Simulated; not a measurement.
# In2O2, PBE with spin-orbit coupling: a self-consistent calculation at fixed positions

Program: an electronic-structure code (development build), plane waves with its own PAW datasets. The cell is a known structure type with other elements put in, at an estimated volume. It was generated, and needn't be a real material.

## Input

Lengths are in Å, energies in eV and positions fractional. Keys for the starting density, mixing and convergence are left out.

```yaml
crystal:
  lattice:
    - [3.516702, 0.0, 0.0]
    - [-1.758351, 3.045558, 0.0]
    - [0.0, 0.0, 5.705338]
  atoms:
    - { symbol: In, position: [0.33333, 0.66667, 0.0] }
    - { symbol: In, position: [0.66666, 0.33333, 0.5] }
    - { symbol: O, position: [0.33333, 0.66667, 0.3781] }
    - { symbol: O, position: [0.66666, 0.33333, 0.8781] }
kpoints:
  mp_grid: { grid: [6, 6, 3], shift: [0.0, 0.0, 0.0] }
magnetization:
  noncollinear: true
  spin_orbit: true
scf:
  occupations: { method: fermi_dirac }
hamiltonian:
  pseudopotentials: { kind: paw_fr }
  xc: pbe
basis:
  ecutwfc: 420
```

## Result

- Free energy: -12332.8590 eV per cell, -3083.2148 eV per atom (its zero depends on the PAW datasets)
- Energy extrapolated to zero smearing: -12332.8272 eV per cell
- Valence electrons: 38
- k-points at the start of the run: 14
- Spin: spinor wavefunctions, with every site's spin moment under 0.01 μB

Electrons near each atom are the smooth valence density's integral over a sphere (radii in Å: In 1.40, O 0.95). The spheres may overlap, only waves up to 11 Å⁻¹ are summed, and the values aren't ionic charges.

| Atom | Electrons |
|---|---|
| In 1 | 11.65 |
| In 2 | 11.65 |
| O 3 | 5.69 |
| O 4 | 5.69 |

Long-wave Fourier components of the smooth valence density, as its integral over the cell times exp(-iG·r), in electrons:

| h k l | d, Å | Re | Im |
|---|---|---|---|
| 0 1 0 | 3.046 | -12.2 | 0.00 |
| 1 0 0 | 3.046 | -12.2 | 0.00 |
| 1 -1 0 | 3.046 | -12.2 | 0.00 |
| 0 0 2 | 2.853 | 14.8 | 8.65 |
| 0 1 1 | 2.687 | 4.97 | 6.64 |
| 0 1 -1 | 2.687 | -4.97 | 6.64 |
| 1 0 1 | 2.687 | -4.97 | -6.64 |
| 1 0 -1 | 2.687 | 4.97 | -6.64 |
| 1 -1 1 | 2.687 | 4.97 | 6.64 |
| 1 -1 -1 | 2.687 | -4.97 | 6.64 |
| 0 1 2 | 2.082 | -5.22 | -3.16 |
| 0 1 -2 | 2.082 | -5.22 | 3.16 |
| 1 0 2 | 2.082 | -5.22 | -3.16 |
| 1 0 -2 | 2.082 | -5.22 | 3.16 |

This state isn't known to be the ground state.
